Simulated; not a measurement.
# Pd4Gd4S8, a composed functional: a self-consistent calculation at fixed positions

Program: an electronic-structure code (development build), plane waves with its own PAW datasets. The cell is a known structure type with other elements put in, at an estimated volume. It was generated, and needn't be a real material.

## Input

Lengths are in Å, energies in eV and positions fractional. Keys for the starting density, mixing and convergence are left out.

```yaml
crystal:
  lattice:
    - [6.532928, 0.0, 0.0]
    - [0.0, 7.162194, 0.0]
    - [-0.986506, 0.0, 6.779676]
  atoms:
    - { symbol: Pd, position: [0.40991, 0.15557, 0.4384] }
    - { symbol: Pd, position: [0.59009, 0.65557, 0.0616] }
    - { symbol: Pd, position: [0.59009, 0.84443, 0.5616] }
    - { symbol: Pd, position: [0.40991, 0.34443, 0.9384] }
    - { symbol: Gd, position: [0.80621, 0.05042, 0.19696] }
    - { symbol: Gd, position: [0.19379, 0.55042, 0.30304] }
    - { symbol: Gd, position: [0.19379, 0.94958, 0.80304] }
    - { symbol: Gd, position: [0.80621, 0.44958, 0.69696] }
    - { symbol: S, position: [0.4096, 0.6154, 0.7161] }
    - { symbol: S, position: [0.5904, 0.1154, 0.7839] }
    - { symbol: S, position: [0.5904, 0.3846, 0.2839] }
    - { symbol: S, position: [0.4096, 0.8846, 0.2161] }
    - { symbol: S, position: [0.0748, 0.2283, 0.4999] }
    - { symbol: S, position: [0.9252, 0.7283, 0.0001] }
    - { symbol: S, position: [0.9252, 0.7717, 0.5001] }
    - { symbol: S, position: [0.0748, 0.2717, 0.9999] }
kpoints:
  mp_grid: { grid: [3, 3, 3], shift: [0.0, 0.0, 0.0] }
magnetization:
  spin_polarized: false
scf:
  occupations: { method: fermi_dirac }
  lower_state_search: standard
hamiltonian:
  pseudopotentials: { kind: paw }
  xc: { exchange: r2scan, correlation: pbe }
basis:
  ecutwfc: 500
```

## Result

- Free energy: -72559.3418 eV per cell, -4534.9589 eV per atom (its zero depends on the PAW datasets)
- Energy extrapolated to zero smearing: -72558.9517 eV per cell
- Valence electrons: 192
- k-points at the start of the run: 10
- Spin: not polarised

Electrons near each atom are the smooth valence density's integral over a sphere (radii in Å: Pd 1.40, Gd 1.40, S 1.32). The spheres may overlap, only waves up to 11 Å⁻¹ are summed, and the values aren't ionic charges.

| Atom | Electrons |
|---|---|
| Pd 1 | 17.46 |
| Pd 2 | 17.46 |
| Pd 3 | 17.46 |
| Pd 4 | 17.46 |
| Gd 5 | 15.76 |
| Gd 6 | 15.76 |
| Gd 7 | 15.76 |
| Gd 8 | 15.76 |
| S 9 | 5.50 |
| S 10 | 5.50 |
| S 11 | 5.50 |
| S 12 | 5.50 |
| S 13 | 5.50 |
| S 14 | 5.50 |
| S 15 | 5.50 |
| S 16 | 5.50 |

Long-wave Fourier components of the smooth valence density, as its integral over the cell times exp(-iG·r), in electrons:

| h k l | d, Å | Re | Im |
|---|---|---|---|
| 1 0 0 | 6.465 | -32.0 | 0.00 |
| 0 1 1 | 4.924 | -13.3 | 0.00 |
| 0 1 -1 | 4.924 | -13.3 | 0.00 |
| 1 1 0 | 4.799 | -12.0 | 0.00 |
| 1 -1 0 | 4.799 | 12.0 | 0.00 |
| 1 1 -1 | 4.131 | -5.17 | 0.00 |
| 1 -1 -1 | 4.131 | -5.17 | 0.00 |
| 1 1 1 | 3.733 | 54.9 | 0.00 |
| 1 -1 1 | 3.733 | 54.9 | 0.00 |
| 0 2 0 | 3.581 | 7.18 | 0.00 |
| 0 0 2 | 3.390 | 1.34 | 0.00 |
| 2 0 0 | 3.232 | -0.80 | 0.00 |
| 1 0 -2 | 3.197 | -63.2 | 0.00 |
| 0 2 1 | 3.167 | -30.4 | 0.00 |

This state isn't known to be the ground state.
